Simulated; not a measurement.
# AuGd2Si4Al6, PBE: a self-consistent calculation at fixed positions

Program: an electronic-structure code (development build), plane waves with its own PAW datasets. The cell matches entry 4312596 of the Crystallography Open Database, at 1.014 times its volume per atom.

## Input

Lengths are in Å, energies in eV and positions fractional. Keys for the starting density, mixing and convergence are left out.

```yaml
crystal:
  lattice:
    - [4.194665, 0.0, 0.0]
    - [-2.097333, 3.632687, 0.0]
    - [-2.097333, 1.210896, 16.94417]
  atoms:
    - { symbol: Au, position: [0.0, 0.0, 0.0] }
    - { symbol: Gd, position: [0.43407, 0.56593, 0.30231] }
    - { symbol: Gd, position: [0.56593, 0.43407, 0.69769] }
    - { symbol: Si, position: [0.13538, 0.86462, 0.40614] }
    - { symbol: Si, position: [0.86462, 0.13538, 0.59386] }
    - { symbol: Si, position: [0.73343, 0.26657, 0.20019] }
    - { symbol: Si, position: [0.26657, 0.73343, 0.79981] }
    - { symbol: Al, position: [0.81469, 0.18531, 0.44397] }
    - { symbol: Al, position: [0.18531, 0.81469, 0.55603] }
    - { symbol: Al, position: [0.68268, 0.31732, 0.04794] }
    - { symbol: Al, position: [0.31732, 0.68268, 0.95206] }
    - { symbol: Al, position: [0.05126, 0.94874, 0.15378] }
    - { symbol: Al, position: [0.94874, 0.05126, 0.84622] }
kpoints:
  mp_grid: { grid: [5, 5, 1], shift: [0.0, 0.0, 0.5] }
magnetization:
  spin_polarized: false
scf:
  occupations: { method: fermi_dirac }
  lower_state_search: "off"
hamiltonian:
  pseudopotentials: { kind: paw }
  xc: pbe
basis:
  ecutwfc: 420
```

## Result

- Free energy: -37573.3921 eV per cell, -2890.2609 eV per atom (its zero depends on the PAW datasets)
- Energy extrapolated to zero smearing: -37572.4939 eV per cell
- Valence electrons: 89
- k-points at the start of the run: 9
- Spin: not polarised

Electrons near each atom are the smooth valence density's integral over a sphere (radii in Å: Au 1.40, Gd 1.40, Si 1.40, Al 1.40). The spheres may overlap, only waves up to 11 Å⁻¹ are summed, and the values aren't ionic charges.

| Atom | Electrons |
|---|---|
| Au 1 | 18.28 |
| Gd 2 | 15.87 |
| Gd 3 | 15.87 |
| Si 4 | 3.51 |
| Si 5 | 3.51 |
| Si 6 | 3.46 |
| Si 7 | 3.46 |
| Al 8 | 2.18 |
| Al 9 | 2.18 |
| Al 10 | 2.28 |
| Al 11 | 2.28 |
| Al 12 | 2.14 |
| Al 13 | 2.14 |

Long-wave Fourier components of the smooth valence density, as its integral over the cell times exp(-iG·r), in electrons:

| h k l | d, Å | Re | Im |
|---|---|---|---|
| 0 0 1 | 16.944 | 6.60 | 0.00 |
| 0 0 2 | 8.472 | -5.35 | 0.00 |
| 0 0 3 | 5.648 | 34.8 | 0.00 |
| 0 0 4 | 4.236 | 19.2 | 0.00 |
| 1 -1 -1 | 3.623 | -5.04 | 0.00 |
| 0 1 0 | 3.623 | -5.03 | 0.00 |
| 1 0 0 | 3.623 | -5.03 | 0.00 |
| 1 -1 0 | 3.596 | 24.9 | 0.00 |
| 0 1 1 | 3.596 | 24.9 | 0.00 |
| 1 0 -1 | 3.596 | 24.9 | 0.00 |
| 1 -1 -2 | 3.493 | 11.2 | 0.00 |
| 0 1 -1 | 3.493 | 11.1 | 0.00 |
| 1 0 1 | 3.493 | 11.1 | 0.00 |
| 1 -1 1 | 3.421 | 21.2 | 0.00 |

This state isn't known to be the ground state.
